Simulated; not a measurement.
# Ca2Sn2Ga2O10, r2SCAN: a self-consistent calculation at fixed positions

Program: an electronic-structure code (development build), plane waves with its own PAW datasets. The cell is a known structure type with other elements put in, then strained and with its atoms displaced. It was generated, and needn't be a real material.

## Input

Lengths are in Å, energies in eV and positions fractional. Keys for the starting density, mixing and convergence are left out.

```yaml
crystal:
  lattice:
    - [-7.141256, 0.01861, -0.181614]
    - [-1.231794, -4.399272, 2.977824]
    - [-1.254936, 4.38897, 2.952875]
  atoms:
    - { symbol: Ca, position: [0.751756, 0.830185, 0.16727] }
    - { symbol: Ca, position: [0.253282, 0.16123, 0.832834] }
    - { symbol: Sn, position: [0.502726, 0.497912, 0.497613] }
    - { symbol: Sn, position: [0.998906, 0.499931, 0.494822] }
    - { symbol: Ga, position: [0.254885, 0.815298, 0.177034] }
    - { symbol: Ga, position: [0.749552, 0.178343, 0.816924] }
    - { symbol: O, position: [0.248828, 0.409085, 0.581195] }
    - { symbol: O, position: [0.7481, 0.586449, 0.414199] }
    - { symbol: O, position: [0.084306, 0.110266, 0.245608] }
    - { symbol: O, position: [0.414504, 0.760472, 0.893338] }
    - { symbol: O, position: [0.913699, 0.894598, 0.750643] }
    - { symbol: O, position: [0.587557, 0.246083, 0.107682] }
    - { symbol: O, position: [0.628192, 0.176432, 0.601816] }
    - { symbol: O, position: [0.874594, 0.396036, 0.820267] }
    - { symbol: O, position: [0.368568, 0.819918, 0.398706] }
    - { symbol: O, position: [0.130375, 0.597768, 0.177873] }
kpoints:
  mp_grid: { grid: [3, 4, 4], shift: [0.5, 0.0, 0.5] }
magnetization:
  spin_polarized: false
scf:
  occupations: { method: fermi_dirac }
  lower_state_search: "off"
hamiltonian:
  pseudopotentials: { kind: paw }
  xc: r2scan
basis:
  ecutwfc: 500
```

## Result

- Free energy: -28987.2287 eV per cell, -1811.7018 eV per atom (its zero depends on the PAW datasets)
- Energy extrapolated to zero smearing: -28987.0373 eV per cell
- Valence electrons: 134
- k-points at the start of the run: 24
- Spin: not polarised

Electrons near each atom are the smooth valence density's integral over a sphere (radii in Å: Ca 1.40, Sn 1.40, Ga 1.40, O 0.95). The spheres may overlap, only waves up to 11 Å⁻¹ are summed, and the values aren't ionic charges.

| Atom | Electrons |
|---|---|
| Ca 1 | 8.57 |
| Ca 2 | 8.57 |
| Sn 3 | 12.97 |
| Sn 4 | 13.00 |
| Ga 5 | 16.27 |
| Ga 6 | 16.40 |
| O 7 | 5.82 |
| O 8 | 5.88 |
| O 9 | 5.85 |
| O 10 | 5.92 |
| O 11 | 5.89 |
| O 12 | 5.90 |
| O 13 | 5.93 |
| O 14 | 5.89 |
| O 15 | 5.93 |
| O 16 | 5.91 |

Long-wave Fourier components of the smooth valence density, as its integral over the cell times exp(-iG·r), in electrons:

| h k l | d, Å | Re | Im |
|---|---|---|---|
| 1 0 0 | 6.656 | -0.35 | 0.21 |
| 0 1 0 | 4.963 | -9.21 | -0.15 |
| 0 0 1 | 4.938 | -9.64 | -0.46 |
| 1 0 1 | 4.707 | -12.9 | -0.63 |
| 1 1 0 | 4.704 | 12.2 | -0.39 |
| 0 1 -1 | 4.394 | -0.25 | -1.14 |
| 1 -1 1 | 3.679 | -13.7 | 0.16 |
| 1 1 -1 | 3.655 | 13.7 | -0.37 |
| 1 -1 0 | 3.511 | -16.5 | 0.26 |
| 1 0 -1 | 3.491 | 15.9 | -0.53 |
| 2 0 0 | 3.328 | -15.2 | 0.55 |
| 2 0 1 | 3.255 | -35.0 | 0.48 |
| 2 1 0 | 3.245 | -36.1 | 0.36 |
| 1 1 1 | 3.201 | 0.05 | -0.12 |

This state isn't known to be the ground state.
